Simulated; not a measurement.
# Cs2O2Zn2Te6, r2SCAN: a self-consistent calculation at fixed positions

Program: an electronic-structure code (development build), plane waves with its own PAW datasets. The cell is a known structure type with other elements put in, at an estimated volume. It was generated, and needn't be a real material.

## Input

Lengths are in Å, energies in eV and positions fractional. Keys for the starting density, mixing and convergence are left out.

```yaml
crystal:
  lattice:
    - [4.192323, 0.0, 0.0]
    - [2.096161, -7.989589, 0.0]
    - [0.0, 0.0, -11.111883]
  atoms:
    - { symbol: Cs, position: [0.74425, 0.5115, 0.75] }
    - { symbol: Cs, position: [0.25575, 0.4885, 0.25] }
    - { symbol: O, position: [0.0, 0.0, 0.0] }
    - { symbol: O, position: [0.0, 0.0, 0.5] }
    - { symbol: Zn, position: [0.46051, 0.07898, 0.75] }
    - { symbol: Zn, position: [0.53949, 0.92102, 0.25] }
    - { symbol: Te, position: [0.37729, 0.24542, 0.94335] }
    - { symbol: Te, position: [0.62271, 0.75458, 0.44335] }
    - { symbol: Te, position: [0.62271, 0.75458, 0.05665] }
    - { symbol: Te, position: [0.37729, 0.24542, 0.55665] }
    - { symbol: Te, position: [0.05894, 0.88212, 0.75] }
    - { symbol: Te, position: [0.94106, 0.11788, 0.25] }
kpoints:
  mp_grid: { grid: [5, 3, 2], shift: [0.5, 0.0, 0.5] }
magnetization:
  spin_polarized: false
scf:
  occupations: { method: gaussian, width: 0.0594 }
  lower_state_search: "off"
hamiltonian:
  pseudopotentials: { kind: paw }
  xc: r2scan
basis:
  ecutwfc: 500
```

## Result

- Free energy: -61123.4517 eV per cell, -5093.6210 eV per atom (its zero depends on the PAW datasets)
- Energy extrapolated to zero smearing: -61123.4350 eV per cell
- Valence electrons: 150
- k-points at the start of the run: 8
- Spin: not polarised

Electrons near each atom are the smooth valence density's integral over a sphere (radii in Å: Cs 1.40, O 0.95, Zn 1.40, Te 1.40). The spheres may overlap, only waves up to 11 Å⁻¹ are summed, and the values aren't ionic charges.

| Atom | Electrons |
|---|---|
| Cs 1 | 6.72 |
| Cs 2 | 6.72 |
| O 3 | 5.24 |
| O 4 | 5.24 |
| Zn 5 | 11.43 |
| Zn 6 | 11.43 |
| Te 7 | 13.98 |
| Te 8 | 13.98 |
| Te 9 | 13.98 |
| Te 10 | 13.98 |
| Te 11 | 14.03 |
| Te 12 | 14.03 |

Long-wave Fourier components of the smooth valence density, as its integral over the cell times exp(-iG·r), in electrons:

| h k l | d, Å | Re | Im |
|---|---|---|---|
| 0 1 0 | 7.990 | 39.9 | 0.00 |
| 0 1 1 | 6.487 | 10.1 | 0.00 |
| 0 1 -1 | 6.487 | -10.1 | 0.00 |
| 0 0 2 | 5.556 | -8.69 | 0.00 |
| 0 1 2 | 4.561 | -13.7 | 0.00 |
| 0 1 -2 | 4.561 | -13.7 | 0.00 |
| 1 0 0 | 4.055 | -20.5 | 0.00 |
| 1 1 0 | 4.055 | -20.5 | 0.00 |
| 0 2 0 | 3.995 | -14.2 | 0.00 |
| 1 0 1 | 3.809 | 14.8 | 0.00 |
| 1 0 -1 | 3.809 | -14.8 | 0.00 |
| 1 1 1 | 3.809 | -14.8 | 0.00 |
| 1 1 -1 | 3.809 | 14.8 | 0.00 |
| 0 2 1 | 3.759 | -4.15 | 0.00 |

This state isn't known to be the ground state.
